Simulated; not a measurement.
# Ir2K6, r2SCAN: a self-consistent calculation at fixed positions

Program: an electronic-structure code (development build), plane waves with its own PAW datasets. The cell is a known structure type with other elements put in, at an estimated volume. It was generated, and needn't be a real material.

## Input

Lengths are in Å, energies in eV and positions fractional. Keys for the starting density, mixing and convergence are left out.

```yaml
crystal:
  lattice:
    - [2.79799181, 4.8462628, 0.0]
    - [-2.79799181, 4.8462628, 0.0]
    - [0.0, 0.0, 9.88220489]
  atoms:
    - { symbol: Ir, position: [0.3333, 0.3334, 0.25] }
    - { symbol: Ir, position: [0.6666, 0.6667, 0.75] }
    - { symbol: K, position: [0.3333, 0.3334, 0.5833] }
    - { symbol: K, position: [0.6666, 0.6667, 0.0833] }
    - { symbol: K, position: [0.3333, 0.3334, 0.9167] }
    - { symbol: K, position: [0.6667, 0.6667, 0.4167] }
    - { symbol: K, position: [0.0, 0.0, 0.25] }
    - { symbol: K, position: [0.0, 0.0, 0.75] }
kpoints:
  mp_grid: { grid: [4, 4, 2], shift: [0.0, 0.0, 0.0] }
magnetization:
  spin_polarized: false
scf:
  occupations: { method: fermi_dirac }
  lower_state_search: "off"
hamiltonian:
  pseudopotentials: { kind: paw }
  xc: r2scan
basis:
  ecutwfc: 500
```

## Result

- Free energy: -33147.0129 eV per cell, -4143.3766 eV per atom (its zero depends on the PAW datasets)
- Energy extrapolated to zero smearing: -33146.9330 eV per cell
- Valence electrons: 88
- k-points at the start of the run: 20
- Spin: not polarised

Electrons near each atom are the smooth valence density's integral over a sphere (radii in Å: Ir 1.40, K 1.40). The spheres may overlap, only waves up to 11 Å⁻¹ are summed, and the values aren't ionic charges.

| Atom | Electrons |
|---|---|
| Ir 1 | 15.82 |
| Ir 2 | 15.82 |
| K 3 | 7.87 |
| K 4 | 7.87 |
| K 5 | 7.87 |
| K 6 | 7.87 |
| K 7 | 7.89 |
| K 8 | 7.89 |

Long-wave Fourier components of the smooth valence density, as its integral over the cell times exp(-iG·r), in electrons:

| h k l | d, Å | Re | Im |
|---|---|---|---|
| 0 0 2 | 4.941 | -28.5 | 0.00 |
| 0 1 0 | 4.846 | -14.2 | 0.01 |
| 1 0 0 | 4.846 | -14.2 | -0.01 |
| 1 1 0 | 4.846 | -14.2 | 0.00 |
| 0 1 1 | 4.351 | -11.9 | 0.00 |
| 0 1 -1 | 4.351 | 11.9 | 0.00 |
| 1 0 1 | 4.351 | -11.9 | -0.01 |
| 1 0 -1 | 4.351 | 11.9 | 0.00 |
| 1 1 1 | 4.351 | 11.9 | 0.00 |
| 1 1 -1 | 4.351 | -11.9 | 0.00 |
| 0 1 2 | 3.460 | -5.60 | 0.00 |
| 0 1 -2 | 3.460 | -5.60 | 0.00 |
| 1 0 2 | 3.460 | -5.60 | 0.01 |
| 1 0 -2 | 3.460 | -5.60 | 0.00 |

This state isn't known to be the ground state.
